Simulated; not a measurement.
# Ni4Si2N8, a composed functional: a self-consistent calculation at fixed positions

Program: an electronic-structure code (development build), plane waves with its own PAW datasets. The cell is a slab in vacuum. It was generated, and needn't be a real material.

## Input

Lengths are in Å, energies in eV and positions fractional. Keys for the starting density, mixing and convergence are left out.

```yaml
crystal:
  lattice:
    - [5.825452, 0.0, 0.0]
    - [2.923211, -4.922358, 0.0]
    - [0.0, 0.0, 20.72314624]
  atoms:
    - { symbol: Ni, position: [0.671552, 0.687047, 0.41016938] }
    - { symbol: Ni, position: [0.678253, 0.16024, 0.41329425] }
    - { symbol: Ni, position: [0.815016, 0.813763, 0.53093894] }
    - { symbol: Ni, position: [0.148264, 0.665976, 0.4183859] }
    - { symbol: Si, position: [0.182083, 0.164308, 0.50287813] }
    - { symbol: Si, position: [0.493875, 0.473776, 0.56461852] }
    - { symbol: "N", position: [0.668595, 0.635913, 0.58983062] }
    - { symbol: "N", position: [0.000556, 0.486164, 0.4694513] }
    - { symbol: "N", position: [0.47445, 0.514954, 0.46989016] }
    - { symbol: "N", position: [0.458733, 0.015635, 0.47336204] }
    - { symbol: "N", position: [0.649059, 0.174548, 0.58656527] }
    - { symbol: "N", position: [0.986728, 0.017551, 0.47509468] }
    - { symbol: "N", position: [0.154482, 0.65275, 0.5846105] }
    - { symbol: "N", position: [0.156023, 0.145791, 0.58637976] }
kpoints:
  mp_grid: { grid: [4, 4, 1], shift: [0.0, 0.0, 0.0] }
magnetization:
  spin_polarized: false
scf:
  occupations: { method: fermi_dirac }
  lower_state_search: "off"
hamiltonian:
  pseudopotentials: { kind: paw }
  xc: { exchange: r2scan, correlation: pbesol }
efield:
  axis: 3
  dipole_correction: true
  amplitude: -0.03
basis:
  ecutwfc: 500
```

## Result

- Free energy: -27749.5348 eV per cell, -1982.1096 eV per atom (its zero depends on the PAW datasets)
- Energy extrapolated to zero smearing: -27749.3620 eV per cell
- Valence electrons: 120
- k-points at the start of the run: 10
- Spin: not polarised

Electrons near each atom are the smooth valence density's integral over a sphere (radii in Å: Ni 1.38, Si 1.40, N 1.02). The spheres may overlap, only waves up to 11 Å⁻¹ are summed, and the values aren't ionic charges.

| Atom | Electrons |
|---|---|
| Ni 1 | 17.31 |
| Ni 2 | 17.35 |
| Ni 3 | 17.68 |
| Ni 4 | 17.64 |
| Si 5 | 6.15 |
| Si 6 | 5.65 |
| N 7 | 4.56 |
| N 8 | 4.90 |
| N 9 | 4.67 |
| N 10 | 5.06 |
| N 11 | 4.81 |
| N 12 | 4.76 |
| N 13 | 4.59 |
| N 14 | 4.44 |

Long-wave Fourier components of the smooth valence density, as its integral over the cell times exp(-iG·r), in electrons:

| h k l | d, Å | Re | Im |
|---|---|---|---|
| 0 0 1 | 20.723 | -107 | -15.5 |
| 0 0 2 | 10.362 | 73.8 | 26.3 |
| 0 0 3 | 6.908 | -30.3 | -29.2 |
| 0 0 4 | 5.181 | -9.75 | 23.6 |
| 1 1 0 | 5.018 | -4.85 | 24.9 |
| 1 0 0 | 5.009 | 0.41 | 26.8 |
| 0 1 0 | 4.922 | -1.09 | 25.8 |
| 1 1 1 | 4.877 | 10.6 | -25.6 |
| 1 1 -1 | 4.877 | 0.04 | -19.7 |
| 1 0 1 | 4.869 | 4.08 | -20.4 |
| 1 0 -1 | 4.869 | -6.87 | -27.0 |
| 0 1 1 | 4.789 | 5.18 | -20.5 |
| 0 1 -1 | 4.789 | -4.92 | -26.5 |
| 1 1 2 | 4.516 | -15.0 | 22.3 |

This state isn't known to be the ground state.
